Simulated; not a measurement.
# CaPb3, a composed functional: a self-consistent calculation at fixed positions

Program: an electronic-structure code (development build), plane waves with its own PAW datasets. The cell matches entry 5910096 of the Crystallography Open Database, at 1.029 times its volume per atom.

## Input

Lengths are in Å, energies in eV and positions fractional. Keys for the starting density, mixing and convergence are left out.

```yaml
crystal:
  lattice:
    - [4.93833155, 0.0, 0.0]
    - [0.0, 4.93833155, 0.0]
    - [0.0, 0.0, 4.93833155]
  atoms:
    - { symbol: Ca, position: [0.0, 0.0, 0.0] }
    - { symbol: Pb, position: [0.0, 0.5, 0.5] }
    - { symbol: Pb, position: [0.5, 0.0, 0.5] }
    - { symbol: Pb, position: [0.5, 0.5, 0.0] }
kpoints:
  mp_grid: { grid: [4, 4, 4], shift: [0.5, 0.5, 0.5] }
magnetization:
  spin_polarized: false
scf:
  occupations: { method: fermi_dirac }
  lower_state_search: "off"
hamiltonian:
  pseudopotentials: { kind: paw }
  xc: { exchange: r2scan, correlation: pbesol }
basis:
  ecutwfc: 500
```

## Result

- Free energy: -37632.9632 eV per cell, -9408.2408 eV per atom (its zero depends on the PAW datasets)
- Energy extrapolated to zero smearing: -37632.9289 eV per cell
- Valence electrons: 52
- k-points at the start of the run: 4
- Spin: not polarised

Electrons near each atom are the smooth valence density's integral over a sphere (radii in Å: Ca 1.40, Pb 1.40). The spheres may overlap, only waves up to 11 Å⁻¹ are summed, and the values aren't ionic charges.

| Atom | Electrons |
|---|---|
| Ca 1 | 8.36 |
| Pb 2 | 12.02 |
| Pb 3 | 12.02 |
| Pb 4 | 12.02 |

Long-wave Fourier components of the smooth valence density, as its integral over the cell times exp(-iG·r), in electrons:

| h k l | d, Å | Re | Im |
|---|---|---|---|
| 0 0 1 | 4.938 | -3.21 | 0.00 |
| 0 1 0 | 4.938 | -3.21 | 0.00 |
| 1 0 0 | 4.938 | -3.21 | 0.00 |
| 0 1 1 | 3.492 | -2.48 | 0.00 |
| 0 1 -1 | 3.492 | -2.48 | 0.00 |
| 1 0 1 | 3.492 | -2.48 | 0.00 |
| 1 0 -1 | 3.492 | -2.48 | 0.00 |
| 1 1 0 | 3.492 | -2.48 | 0.00 |
| 1 -1 0 | 3.492 | -2.48 | 0.00 |
| 1 1 1 | 2.851 | 26.5 | 0.00 |
| 1 1 -1 | 2.851 | 26.5 | 0.00 |
| 1 -1 1 | 2.851 | 26.5 | 0.00 |
| 1 -1 -1 | 2.851 | 26.5 | 0.00 |
| 0 0 2 | 2.469 | 22.4 | 0.00 |

This state isn't known to be the ground state.
